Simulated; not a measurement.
# HgPt2I4, PBE: a self-consistent calculation at fixed positions

Program: an electronic-structure code (development build), plane waves with its own PAW datasets. The cell is a known structure type with other elements put in, then strained and with its atoms displaced. It was generated, and needn't be a real material.

## Input

Lengths are in Å, energies in eV and positions fractional. Keys for the starting density, mixing and convergence are left out.

```yaml
crystal:
  lattice:
    - [6.443032, 0.054393, -0.059663]
    - [0.054393, 6.416086, -0.007414]
    - [-0.059663, -0.007414, 6.471051]
  atoms:
    - { symbol: Hg, position: [0.007555, 0.003804, 0.987852] }
    - { symbol: Pt, position: [0.000404, 0.484064, 0.505886] }
    - { symbol: Pt, position: [0.514792, 0.99448, 0.505202] }
    - { symbol: I, position: [0.276015, 0.281356, 0.223442] }
    - { symbol: I, position: [0.278831, 0.732079, 0.774314] }
    - { symbol: I, position: [0.727408, 0.728909, 0.222932] }
    - { symbol: I, position: [0.745596, 0.280239, 0.760149] }
kpoints:
  mp_grid: { grid: [3, 3, 3], shift: [0.0, 0.5, 0.5] }
magnetization:
  spin_polarized: false
scf:
  occupations: { method: cold, width: 0.0994 }
  lower_state_search: "off"
hamiltonian:
  pseudopotentials: { kind: paw }
  xc: pbe
basis:
  ecutwfc: 420
```

## Result

- Free energy: -68909.0650 eV per cell, -9844.1521 eV per atom (its zero depends on the PAW datasets)
- Energy extrapolated to zero smearing: -68909.0682 eV per cell
- Valence electrons: 124
- k-points at the start of the run: 14
- Spin: not polarised

Electrons near each atom are the smooth valence density's integral over a sphere (radii in Å: Hg 1.40, Pt 1.40, I 1.40). The spheres may overlap, only waves up to 11 Å⁻¹ are summed, and the values aren't ionic charges.

| Atom | Electrons |
|---|---|
| Hg 1 | 18.52 |
| Pt 2 | 16.71 |
| Pt 3 | 16.67 |
| I 4 | 14.99 |
| I 5 | 14.99 |
| I 6 | 14.98 |
| I 7 | 15.02 |

Long-wave Fourier components of the smooth valence density, as its integral over the cell times exp(-iG·r), in electrons:

| h k l | d, Å | Re | Im |
|---|---|---|---|
| 0 0 1 | 6.470 | -6.14 | 2.66 |
| 1 0 0 | 6.441 | 10.2 | 0.87 |
| 0 1 0 | 6.415 | 8.49 | -1.12 |
| 1 0 -1 | 4.608 | 15.0 | -5.70 |
| 1 1 0 | 4.584 | -11.5 | -3.68 |
| 0 1 -1 | 4.560 | 14.5 | 0.32 |
| 0 1 1 | 4.551 | 14.8 | 3.26 |
| 1 0 1 | 4.523 | 14.4 | -0.61 |
| 1 -1 0 | 4.508 | -11.4 | 4.43 |
| 1 1 -1 | 3.767 | 35.3 | -46.5 |
| 1 -1 -1 | 3.719 | 41.8 | 42.8 |
| 1 1 1 | 3.715 | 42.5 | 44.8 |
| 1 -1 1 | 3.679 | 40.7 | -48.2 |
| 0 0 2 | 3.235 | -4.70 | -2.12 |

This state isn't known to be the ground state.
